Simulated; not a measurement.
# Ru3CeNa2, a composed functional: a self-consistent calculation at fixed positions

Program: an electronic-structure code (development build), plane waves with its own PAW datasets. The cell is a known structure type with other elements put in, at an estimated volume. It was generated, and needn't be a real material.

## Input

Lengths are in Å, energies in eV and positions fractional. Keys for the starting density, mixing and convergence are left out.

```yaml
crystal:
  lattice:
    - [3.088412, 5.349282, 0.0]
    - [-3.088412, 5.349282, 0.0]
    - [0.0, 0.0, 3.406811]
  atoms:
    - { symbol: Ru, position: [0.5, 0.5, 0.5] }
    - { symbol: Ru, position: [0.5, 0.0, 0.5] }
    - { symbol: Ru, position: [0.0, 0.5, 0.5] }
    - { symbol: Ce, position: [0.0, 0.0, 0.0] }
    - { symbol: Na, position: [0.3333, 0.3334, 0.0] }
    - { symbol: Na, position: [0.6666, 0.6667, 0.0] }
kpoints:
  mp_grid: { grid: [2, 2, 3], shift: [0, 0, 0] }
magnetization:
  spin_polarized: false
scf:
  occupations: { method: fermi_dirac }
hamiltonian:
  pseudopotentials: { kind: paw }
  xc: { exchange: pbesol, correlation: pbesol, exx: { coeff: 0.337 } }
basis:
  ecutwfc: 420
```

## Result

The hybrid ran on the mesh above. Its free energy and density were then corrected to a 4×4×5 mesh, by adding the change that a PBEsol run showed between the two meshes.

- Free energy: -26996.7872 eV per cell, -4499.4645 eV per atom (its zero depends on the PAW datasets)
- Valence electrons: 78
- k-points at the start of the run: 6
- Spin: not polarised

Electrons near each atom are the smooth valence density's integral over a sphere (radii in Å: Ru 1.40, Ce 1.40, Na 1.40). The spheres may overlap, only waves up to 11 Å⁻¹ are summed, and the values aren't ionic charges.

| Atom | Electrons |
|---|---|
| Ru 1 | 14.93 |
| Ru 2 | 14.93 |
| Ru 3 | 14.93 |
| Ce 4 | 9.02 |
| Na 5 | 9.25 |
| Na 6 | 9.25 |

Long-wave Fourier components of the smooth valence density, as its integral over the cell times exp(-iG·r), in electrons:

| h k l | d, Å | Re | Im |
|---|---|---|---|
| 0 1 0 | 5.349 | -13.1 | 0.00 |
| 1 0 0 | 5.349 | -13.1 | 0.00 |
| 1 1 0 | 5.349 | -13.1 | 0.00 |
| 0 0 1 | 3.407 | -13.0 | 0.00 |
| 1 -1 0 | 3.088 | 8.17 | 0.01 |
| 1 2 0 | 3.088 | 8.17 | 0.00 |
| 2 1 0 | 3.088 | 8.17 | 0.00 |
| 0 1 1 | 2.873 | 6.73 | 0.00 |
| 0 1 -1 | 2.873 | 6.73 | 0.00 |
| 1 0 1 | 2.873 | 6.73 | 0.00 |
| 1 0 -1 | 2.873 | 6.73 | 0.00 |
| 1 1 1 | 2.873 | 6.72 | 0.00 |
| 1 1 -1 | 2.873 | 6.72 | 0.00 |
| 0 2 0 | 2.675 | 22.9 | 0.00 |

A later search on this cell and these settings reached a lower state, so the state above isn't the ground state.
